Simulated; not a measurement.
# Co2As2, r2SCAN: a self-consistent calculation at fixed positions

Program: an electronic-structure code (development build), plane waves with its own PAW datasets. The cell is a known structure type with other elements put in, at an estimated volume. It was generated, and needn't be a real material.

## Input

Lengths are in Å, energies in eV and positions fractional. Keys for the starting density, mixing and convergence are left out.

```yaml
crystal:
  lattice:
    - [2.7082619, 2.7082619, 0.0]
    - [-2.7082619, 2.7082619, 0.0]
    - [0.0, 0.0, 5.4165238]
  atoms:
    - { symbol: Co, position: [0.0, 0.0, 0.0], spin: 4.0 }
    - { symbol: Co, position: [0.5, 0.5, 0.5], spin: 4.0 }
    - { symbol: As, position: [0.5, 0.0, 0.25] }
    - { symbol: As, position: [0.0, 0.5, 0.75] }
kpoints:
  mp_grid: { grid: [5, 5, 4], shift: [0.0, 0.0, 0.0] }
magnetization:
  spin_polarized: true
scf:
  occupations: { method: gaussian, width: 0.0337 }
hamiltonian:
  pseudopotentials: { kind: paw }
  xc: r2scan
basis:
  ecutwfc: 500
```

## Result

- Free energy: -19991.2178 eV per cell, -4997.8045 eV per atom (its zero depends on the PAW datasets)
- Energy extrapolated to zero smearing: -19991.2174 eV per cell
- Valence electrons: 64
- k-points at the start of the run: 51 (the crystal's symmetry wasn't imposed)
- Spin: collinear
- Total spin moment of the cell: about 0.0 μB

Electrons near each atom are the smooth valence density's integral over a sphere (radii in Å: Co 1.39, As 1.40). The spheres may overlap, only waves up to 11 Å⁻¹ are summed, and the values aren't ionic charges. The spin moments are the program's own, from other spheres that don't overlap.

| Atom | Electrons | Spin moment, μB |
|---|---|---|
| Co 1 | 16.67 | 1.44 |
| Co 2 | 16.67 | -1.44 |
| As 3 | 14.24 | 0.00 |
| As 4 | 14.24 | 0.00 |

Long-wave Fourier components of the smooth valence density, as the integral over the cell of the density times exp(-iG·r), in electrons:

| h k l | d, Å | Re | Im |
|---|---|---|---|
| 0 1 1 | 3.127 | 25.6 | -20.6 |
| 0 1 -1 | 3.127 | 25.6 | 20.6 |
| 1 0 1 | 3.127 | 25.6 | 20.6 |
| 1 0 -1 | 3.127 | 25.6 | -20.6 |
| 0 0 2 | 2.708 | 5.11 | 0.00 |
| 1 1 0 | 2.708 | 5.08 | 0.00 |
| 1 -1 0 | 2.708 | 5.08 | 0.00 |
| 0 2 0 | 1.915 | 32.1 | 0.00 |
| 1 1 2 | 1.915 | 32.1 | 0.00 |
| 1 1 -2 | 1.915 | 32.1 | 0.00 |
| 1 -1 2 | 1.915 | 32.1 | 0.00 |
| 1 -1 -2 | 1.915 | 32.1 | 0.00 |
| 2 0 0 | 1.915 | 32.1 | 0.00 |
| 0 1 3 | 1.633 | 15.7 | 11.2 |

This state isn't known to be the ground state.
